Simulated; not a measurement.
# Ru2O4, PBE: a self-consistent calculation at fixed positions

Program: an electronic-structure code (development build), plane waves with its own PAW datasets. The cell is strained, with displaced atoms. It was generated, and needn't be a real material.

## Input

Lengths are in Å, energies in eV and positions fractional. Keys for the starting density, mixing and convergence are left out.

```yaml
crystal:
  lattice:
    - [4.575993, 0.005057, 0.031792]
    - [0.005057, 4.473503, -0.046423]
    - [0.021987, -0.032106, 3.051077]
  atoms:
    - { symbol: Ru, position: [0.964329, 0.973025, 0.980675] }
    - { symbol: Ru, position: [0.496795, 0.490719, 0.494371] }
    - { symbol: O, position: [0.287211, 0.311294, 0.998393] }
    - { symbol: O, position: [0.260683, 0.852533, 0.580391] }
    - { symbol: O, position: [0.687974, 0.683976, 0.013896] }
    - { symbol: O, position: [0.800771, 0.254146, 0.460049] }
kpoints:
  mp_grid: { grid: [4, 4, 6], shift: [0.5, 0.5, 0.0] }
magnetization:
  spin_polarized: false
scf:
  occupations: { method: fermi_dirac, width: 0.0132 }
  lower_state_search: "off"
hamiltonian:
  pseudopotentials: { kind: paw }
  xc: pbe
basis:
  ecutwfc: 420
```

## Result

- Free energy: -14021.1774 eV per cell, -2336.8629 eV per atom (its zero depends on the PAW datasets)
- Energy extrapolated to zero smearing: -14021.1758 eV per cell
- Valence electrons: 56
- k-points at the start of the run: 48
- Spin: not polarised

Electrons near each atom are the smooth valence density's integral over a sphere (radii in Å: Ru 1.40, O 0.95). The spheres may overlap, only waves up to 11 Å⁻¹ are summed, and the values aren't ionic charges.

| Atom | Electrons |
|---|---|
| Ru 1 | 15.66 |
| Ru 2 | 16.35 |
| O 3 | 5.70 |
| O 4 | 5.69 |
| O 5 | 5.85 |
| O 6 | 5.79 |

Long-wave Fourier components of the smooth valence density, as the integral over the cell of the density times exp(-iG·r), in electrons:

| h k l | d, Å | Re | Im |
|---|---|---|---|
| 1 0 0 | 4.576 | -2.22 | 1.95 |
| 0 1 0 | 4.473 | -1.20 | 0.23 |
| 1 1 0 | 3.202 | 20.0 | -0.53 |
| 1 -1 0 | 3.195 | 20.9 | -0.45 |
| 0 0 1 | 3.050 | 0.63 | 1.54 |
| 1 0 1 | 2.555 | 15.5 | 2.49 |
| 0 1 -1 | 2.545 | 13.2 | 0.28 |
| 1 0 -1 | 2.522 | 9.50 | 0.61 |
| 0 1 1 | 2.496 | 8.38 | 5.24 |
| 2 0 0 | 2.288 | 1.58 | 5.06 |
| 0 2 0 | 2.236 | 4.15 | 6.44 |
| 1 -1 1 | 2.234 | 13.5 | 1.50 |
| 1 1 -1 | 2.214 | -11.1 | 3.51 |
| 1 1 1 | 2.203 | -10.7 | 5.80 |

This state isn't known to be the ground state.
